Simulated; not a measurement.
# SrO6GeTe, PBE: a self-consistent calculation at fixed positions

Program: an electronic-structure code (development build), plane waves with its own PAW datasets. The cell is strained, with displaced atoms. It was generated, and needn't be a real material.

## Input

Lengths are in Å, energies in eV and positions fractional. Keys for the starting density, mixing and convergence are left out.

```yaml
crystal:
  lattice:
    - [2.401766, 4.214722, 0.023043]
    - [-2.668742, 4.368861, 0.121513]
    - [-0.105046, 0.089033, 5.587092]
  atoms:
    - { symbol: Sr, position: [0.99498, 0.014341, 0.006149] }
    - { symbol: O, position: [0.386007, 0.636365, 0.312666] }
    - { symbol: O, position: [0.9971, 0.38674, 0.296621] }
    - { symbol: O, position: [0.624318, 0.998734, 0.29325] }
    - { symbol: O, position: [0.992361, 0.62047, 0.678159] }
    - { symbol: O, position: [0.616988, 0.393641, 0.688119] }
    - { symbol: O, position: [0.380205, 0.991638, 0.671474] }
    - { symbol: Ge, position: [0.680106, 0.660724, 0.502377] }
    - { symbol: Te, position: [0.331364, 0.344094, 0.484357] }
kpoints:
  mp_grid: { grid: [4, 4, 3], shift: [0.5, 0.5, 0.0] }
magnetization:
  spin_polarized: false
scf:
  occupations: { method: methfessel_paxton, width: 0.2802 }
  lower_state_search: "off"
hamiltonian:
  pseudopotentials: { kind: paw }
  xc: pbe
basis:
  ecutwfc: 420
```

## Result

- Free energy: -18223.9215 eV per cell, -2024.8802 eV per atom (its zero depends on the PAW datasets)
- Energy extrapolated to zero smearing: -18223.9215 eV per cell
- Valence electrons: 76
- k-points at the start of the run: 24
- Spin: not polarised

Electrons near each atom are the smooth valence density's integral over a sphere (radii in Å: Sr 1.40, O 0.95, Ge 1.40, Te 1.40). The spheres may overlap, only waves up to 11 Å⁻¹ are summed, and the values aren't ionic charges.

| Atom | Electrons |
|---|---|
| Sr 1 | 8.00 |
| O 2 | 5.86 |
| O 3 | 5.83 |
| O 4 | 5.75 |
| O 5 | 5.86 |
| O 6 | 5.84 |
| O 7 | 5.77 |
| Ge 8 | 15.09 |
| Te 9 | 15.50 |

Long-wave Fourier components of the smooth valence density, as the integral over the cell of the density times exp(-iG·r), in electrons:

| h k l | d, Å | Re | Im |
|---|---|---|---|
| 0 0 1 | 5.582 | -30.0 | -2.16 |
| 0 1 0 | 4.478 | -10.8 | 0.36 |
| 1 1 0 | 4.284 | -9.64 | -0.71 |
| 1 0 0 | 4.246 | -8.84 | 0.72 |
| 0 1 1 | 3.579 | 17.5 | -2.02 |
| 1 1 1 | 3.451 | 18.0 | 0.66 |
| 0 1 -1 | 3.413 | 18.9 | -1.27 |
| 1 0 -1 | 3.405 | 17.1 | 0.10 |
| 1 0 1 | 3.355 | 15.3 | 0.41 |
| 1 1 -1 | 3.349 | 15.4 | -0.74 |
| 0 0 2 | 2.791 | 3.41 | -1.26 |
| 1 2 0 | 2.554 | 10.2 | -0.77 |
| 1 -1 0 | 2.530 | 9.05 | 0.02 |
| 2 1 0 | 2.425 | 7.69 | -1.12 |

This state isn't known to be the ground state.
